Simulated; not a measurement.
# Ni2MnSb, a composed functional: a self-consistent calculation at fixed positions

Program: an electronic-structure code (development build), plane waves with its own PAW datasets. The cell is a slab in vacuum. It was generated, and needn't be a real material.

## Input

Lengths are in Å, energies in eV and positions fractional. Keys for the starting density, mixing and convergence are left out.

```yaml
crystal:
  lattice:
    - [4.3018, 0.0, 0.0]
    - [2.154726, -3.719182, 0.0]
    - [0.0, 0.0, 19.64772426]
  atoms:
    - { symbol: Ni, position: [0.28052, 0.306359, 0.43262008] }
    - { symbol: Ni, position: [0.953688, 0.959369, 0.52320858] }
    - { symbol: Mn, position: [0.622604, 0.633894, 0.47731739] }
    - { symbol: Sb, position: [0.29424, 0.280549, 0.56737992] }
kpoints:
  mp_grid: { grid: [5, 5, 1], shift: [0.0, 0.5, 0.0] }
magnetization:
  spin_polarized: false
scf:
  occupations: { method: fermi_dirac }
  lower_state_search: "off"
hamiltonian:
  pseudopotentials: { kind: paw }
  xc: { exchange: { b88: 0.11, pbe: 0.89 }, correlation: lda }
efield:
  axis: 3
  dipole_correction: true
basis:
  ecutwfc: 420
```

## Result

- Free energy: -22210.3935 eV per cell, -5552.5984 eV per atom (its zero depends on the PAW datasets)
- Energy extrapolated to zero smearing: -22210.2237 eV per cell
- Valence electrons: 66
- k-points at the start of the run: 13
- Spin: not polarised

Electrons near each atom are the smooth valence density's integral over a sphere (radii in Å: Ni 1.38, Mn 1.40, Sb 1.40). The spheres may overlap, only waves up to 11 Å⁻¹ are summed, and the values aren't ionic charges.

| Atom | Electrons |
|---|---|
| Ni 1 | 17.25 |
| Ni 2 | 17.56 |
| Mn 3 | 14.21 |
| Sb 4 | 13.13 |

Long-wave Fourier components of the smooth valence density, as its integral over the cell times exp(-iG·r), in electrons:

| h k l | d, Å | Re | Im |
|---|---|---|---|
| 0 0 1 | 19.648 | -62.1 | -0.79 |
| 0 0 2 | 9.824 | 51.5 | 1.53 |
| 0 0 3 | 6.549 | -36.7 | -2.08 |
| 0 0 4 | 4.912 | 20.9 | 2.16 |
| 0 0 5 | 3.929 | -6.99 | -1.53 |
| 1 1 0 | 3.726 | -9.63 | 8.52 |
| 1 0 0 | 3.722 | 0.29 | -12.1 |
| 0 1 0 | 3.719 | -0.42 | -11.6 |
| 1 1 1 | 3.660 | 6.23 | -4.11 |
| 1 1 -1 | 3.660 | 9.28 | -10.7 |
| 1 0 1 | 3.657 | -2.09 | 13.2 |
| 1 0 -1 | 3.657 | 0.62 | 6.79 |
| 0 1 1 | 3.654 | -1.00 | 14.0 |
| 0 1 -1 | 3.654 | 0.71 | 5.10 |

This state isn't known to be the ground state.
